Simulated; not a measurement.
# Na15Cl16, r2SCAN: a self-consistent calculation at fixed positions

Program: an electronic-structure code (development build), plane waves with its own PAW datasets. The cell is a crystal's, with a point defect. It was generated, and needn't be a real material.

## Input

Lengths are in Å, energies in eV and positions fractional. Keys for the starting density, mixing and convergence are left out.

```yaml
crystal:
  lattice:
    - [-5.70612842, 5.70612842, 5.70612842]
    - [5.70612842, -5.70612842, 5.70612842]
    - [5.70612842, 5.70612842, -5.70612842]
  atoms:
    - { symbol: Na, position: [0.0, 0.25, 0.75] }
    - { symbol: Na, position: [0.0, 0.5, 0.5] }
    - { symbol: Na, position: [0.0, 0.75, 0.25] }
    - { symbol: Na, position: [0.25, 0.0, 0.75] }
    - { symbol: Na, position: [0.25, 0.25, 0.5] }
    - { symbol: Na, position: [0.25, 0.5, 0.25] }
    - { symbol: Na, position: [0.25, 0.75, 0.0] }
    - { symbol: Na, position: [0.5, 0.0, 0.5] }
    - { symbol: Na, position: [0.5, 0.25, 0.25] }
    - { symbol: Na, position: [0.5, 0.5, 0.0] }
    - { symbol: Na, position: [0.5, 0.75, 0.75] }
    - { symbol: Na, position: [0.75, 0.0, 0.25] }
    - { symbol: Na, position: [0.75, 0.25, 0.0] }
    - { symbol: Na, position: [0.75, 0.5, 0.75] }
    - { symbol: Na, position: [0.75, 0.75, 0.5] }
    - { symbol: Cl, position: [0.5, 0.5, 0.5] }
    - { symbol: Cl, position: [0.5, 0.75, 0.25] }
    - { symbol: Cl, position: [0.5, 0.0, 0.0] }
    - { symbol: Cl, position: [0.5, 0.25, 0.75] }
    - { symbol: Cl, position: [0.75, 0.5, 0.25] }
    - { symbol: Cl, position: [0.753233839, 0.753233839, 0.0], spin: 0.1667 }
    - { symbol: Cl, position: [0.753233839, 0.0, 0.753233839], spin: 0.1667 }
    - { symbol: Cl, position: [0.75, 0.25, 0.5] }
    - { symbol: Cl, position: [0.0, 0.5, 0.0] }
    - { symbol: Cl, position: [0.0, 0.753233839, 0.753233839], spin: 0.1667 }
    - { symbol: Cl, position: [0.0, 0.0, 0.5] }
    - { symbol: Cl, position: [0.0, 0.246766161, 0.246766161], spin: 0.1667 }
    - { symbol: Cl, position: [0.25, 0.5, 0.75] }
    - { symbol: Cl, position: [0.25, 0.75, 0.5] }
    - { symbol: Cl, position: [0.246766161, 0.0, 0.246766161], spin: 0.1667 }
    - { symbol: Cl, position: [0.246766161, 0.246766161, 0.0], spin: 0.1667 }
kpoints:
  mp_grid: { grid: [3, 3, 3], shift: [0.0, 0.0, 0.0] }
magnetization:
  spin_polarized: true
scf:
  occupations: { method: gaussian, width: 0.0325 }
hamiltonian:
  pseudopotentials: { kind: paw }
  xc: r2scan
basis:
  ecutwfc: 500
```

## Result

- Free energy: -39726.7566 eV per cell, -1281.5083 eV per atom (its zero depends on the PAW datasets)
- Energy extrapolated to zero smearing: -39726.7470 eV per cell
- Valence electrons: 247
- k-points at the start of the run: 4
- Spin: collinear

Electrons near each atom are the smooth valence density's integral over a sphere (radii in Å: Na 1.40, Cl 1.28). The spheres may overlap, only waves up to 11 Å⁻¹ are summed, and the values aren't ionic charges. The spin moments are the program's own, from other spheres that don't overlap.

| Atom | Electrons | Spin moment, μB |
|---|---|---|
| Na 1 | 8.22 | 0.00 |
| Na 2 | 8.22 | 0.00 |
| Na 3 | 8.22 | 0.00 |
| Na 4 | 8.22 | 0.00 |
| Na 5 | 8.22 | 0.00 |
| Na 6 | 8.22 | 0.00 |
| Na 7 | 8.22 | 0.00 |
| Na 8 | 8.22 | 0.00 |
| Na 9 | 8.22 | 0.00 |
| Na 10 | 8.22 | 0.00 |
| Na 11 | 8.22 | 0.00 |
| Na 12 | 8.22 | 0.00 |
| Na 13 | 8.22 | 0.00 |
| Na 14 | 8.22 | 0.00 |
| Na 15 | 8.22 | 0.00 |
| Cl 16 | 6.24 | 0.01 |
| Cl 17 | 6.24 | 0.02 |
| Cl 18 | 6.24 | 0.01 |
| Cl 19 | 6.24 | 0.02 |
| Cl 20 | 6.24 | 0.02 |
| Cl 21 | 6.18 | 0.12 |
| Cl 22 | 6.18 | 0.12 |
| Cl 23 | 6.24 | 0.02 |
| Cl 24 | 6.24 | 0.01 |
| Cl 25 | 6.18 | 0.12 |
| Cl 26 | 6.24 | 0.01 |
| Cl 27 | 6.18 | 0.12 |
| Cl 28 | 6.24 | 0.02 |
| Cl 29 | 6.24 | 0.02 |
| Cl 30 | 6.18 | 0.12 |
| Cl 31 | 6.18 | 0.12 |

Long-wave Fourier components of the smooth valence density, as its integral over the cell times exp(-iG·r), in electrons:

| h k l | d, Å | Re | Im |
|---|---|---|---|
| 0 0 1 | 8.070 | -7.80 | 0.00 |
| 0 1 0 | 8.070 | -7.80 | 0.00 |
| 0 1 -1 | 8.070 | -7.80 | 0.00 |
| 1 0 0 | 8.070 | -7.80 | 0.00 |
| 1 0 -1 | 8.070 | -7.80 | 0.00 |
| 1 -1 0 | 8.070 | -7.80 | 0.00 |
| 1 1 -1 | 5.706 | -7.94 | 0.00 |
| 1 -1 1 | 5.706 | -7.94 | 0.00 |
| 1 -1 -1 | 5.706 | -7.94 | 0.00 |
| 0 1 1 | 4.659 | -7.13 | 0.00 |
| 0 1 -2 | 4.659 | -7.13 | 0.00 |
| 0 2 -1 | 4.659 | -7.13 | 0.00 |
| 1 0 1 | 4.659 | -7.13 | 0.00 |
| 1 0 -2 | 4.659 | -7.13 | 0.00 |

This state isn't known to be the ground state.
